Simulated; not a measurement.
# TbN, r2SCAN: a self-consistent calculation at fixed positions

Program: an electronic-structure code (development build), plane waves with its own PAW datasets. The cell is a known structure type with other elements put in, then strained and with its atoms displaced. It was generated, and needn't be a real material.

## Input

Lengths are in Å, energies in eV and positions fractional. Keys for the starting density, mixing and convergence are left out.

```yaml
crystal:
  lattice:
    - [0.012474, 2.422217, 2.492286]
    - [2.496614, 0.001558, 2.503201]
    - [2.498156, 2.434674, 1.6e-05]
  atoms:
    - { symbol: Tb, position: [0.995778, 0.007239, 0.999007] }
    - { symbol: "N", position: [0.497063, 0.521923, 0.483778] }
kpoints:
  mp_grid: { grid: [6, 6, 6], shift: [0.5, 0.0, 0.5] }
magnetization:
  spin_polarized: false
scf:
  occupations: { method: gaussian, width: 0.0106 }
  lower_state_search: standard
hamiltonian:
  pseudopotentials: { kind: paw }
  xc: r2scan
basis:
  ecutwfc: 500
```

## Result

- Free energy: -10339.5348 eV per cell, -5169.7674 eV per atom (its zero depends on the PAW datasets)
- Energy extrapolated to zero smearing: -10339.5348 eV per cell
- Valence electrons: 24
- k-points at the start of the run: 108
- Spin: not polarised

Electrons near each atom are the smooth valence density's integral over a sphere (radii in Å: Tb 1.40, N 1.02). The spheres may overlap, only waves up to 11 Å⁻¹ are summed, and the values aren't ionic charges.

| Atom | Electrons |
|---|---|
| Tb 1 | 16.88 |
| N 2 | 4.84 |

Long-wave Fourier components of the smooth valence density, as the integral over the cell of the density times exp(-iG·r), in electrons:

| h k l | d, Å | Re | Im |
|---|---|---|---|
| 0 0 1 | 2.860 | 7.77 | -0.28 |
| 1 1 1 | 2.859 | 7.75 | -0.08 |
| 0 1 0 | 2.857 | 7.77 | -0.04 |
| 1 0 0 | 2.840 | 7.71 | 0.23 |
| 1 1 0 | 2.498 | 12.8 | -0.55 |
| 0 1 1 | 2.491 | 12.8 | -0.49 |
| 1 0 1 | 2.428 | 12.4 | 0.67 |
| 1 2 1 | 1.768 | 7.82 | -0.60 |
| 1 0 -1 | 1.760 | 7.78 | 0.00 |
| 0 1 -1 | 1.745 | 7.60 | -0.68 |
| 1 1 2 | 1.744 | 7.64 | 0.09 |
| 2 1 1 | 1.737 | 7.59 | 0.09 |
| 1 -1 0 | 1.734 | 7.52 | 0.67 |
| 1 2 0 | 1.505 | 3.71 | -0.05 |

This state isn't known to be the ground state. Spin polarisation was switched off, and a magnetic state may lie much lower.
